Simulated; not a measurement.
# Ag2Sb2Eu2, r2SCAN +U: a self-consistent calculation at fixed positions

Program: an electronic-structure code (development build), plane waves with its own PAW datasets. The cell is a known structure type with other elements put in, at an estimated volume. It was generated, and needn't be a real material.

## Input

Lengths are in Å, energies in eV and positions fractional. Keys for the starting density, mixing and convergence are left out.

```yaml
crystal:
  lattice:
    - [2.27583332, 3.94185661, 0.0]
    - [-2.27583332, 3.94185661, 0.0]
    - [0.0, 0.0, 8.34420355]
  atoms:
    - { symbol: Ag, position: [0.3333, 0.3334, 0.75] }
    - { symbol: Ag, position: [0.6666, 0.6667, 0.25] }
    - { symbol: Sb, position: [0.3333, 0.3334, 0.25] }
    - { symbol: Sb, position: [0.6666, 0.6667, 0.75] }
    - { symbol: Eu, position: [0.0, 0.0, 0.0], spin: 7.0 }
    - { symbol: Eu, position: [0.0, 0.0, 0.5], spin: -7.0 }
kpoints:
  mp_grid: { grid: [5, 5, 2], shift: [0.0, 0.0, 0.0] }
magnetization:
  spin_polarized: true
scf:
  occupations: { method: fermi_dirac }
hamiltonian:
  pseudopotentials: { kind: paw }
  xc: r2scan
  hubbard:
    projectors: all-electron-ortho-atomic
    sites: [{ species: Eu, l: f, u: 7.66, j: 0.67 }]
basis:
  ecutwfc: 500
```

## Result

- Free energy: -45770.8513 eV per cell, -7628.4752 eV per atom (its zero depends on the PAW datasets)
- Energy extrapolated to zero smearing: -45770.8385 eV per cell
- Valence electrons: 102
- k-points at the start of the run: 18
- Spin: collinear
- Total spin moment of the cell: about 0.0 μB

Electrons near each atom are the smooth valence density's integral over a sphere (radii in Å: Ag 1.40, Sb 1.40, Eu 1.40). The spheres may overlap, only waves up to 11 Å⁻¹ are summed, and the values aren't ionic charges. The spin moments are the program's own, from other spheres that don't overlap.

| Atom | Electrons | Spin moment, μB |
|---|---|---|
| Ag 1 | 18.31 | 0.00 |
| Ag 2 | 18.31 | 0.00 |
| Sb 3 | 13.39 | 0.00 |
| Sb 4 | 13.39 | 0.00 |
| Eu 5 | 14.87 | 6.99 |
| Eu 6 | 14.87 | -6.99 |

Long-wave Fourier components of the smooth valence density, as its integral over the cell times exp(-iG·r), in electrons:

| h k l | d, Å | Re | Im |
|---|---|---|---|
| 0 0 2 | 4.172 | -28.1 | 0.00 |
| 0 1 0 | 3.942 | -1.89 | 0.01 |
| 1 0 0 | 3.942 | -1.89 | -0.01 |
| 1 1 0 | 3.942 | -1.87 | 0.00 |
| 0 1 1 | 3.564 | 6.75 | 0.00 |
| 0 1 -1 | 3.564 | -6.75 | 0.00 |
| 1 0 1 | 3.564 | 6.75 | 0.00 |
| 1 0 -1 | 3.564 | -6.75 | 0.00 |
| 1 1 1 | 3.564 | -6.75 | 0.00 |
| 1 1 -1 | 3.564 | 6.75 | 0.00 |
| 0 1 2 | 2.865 | 39.6 | -0.01 |
| 0 1 -2 | 2.865 | 39.6 | -0.01 |
| 1 0 2 | 2.865 | 39.6 | 0.01 |
| 1 0 -2 | 2.865 | 39.6 | 0.01 |

This state isn't known to be the ground state.
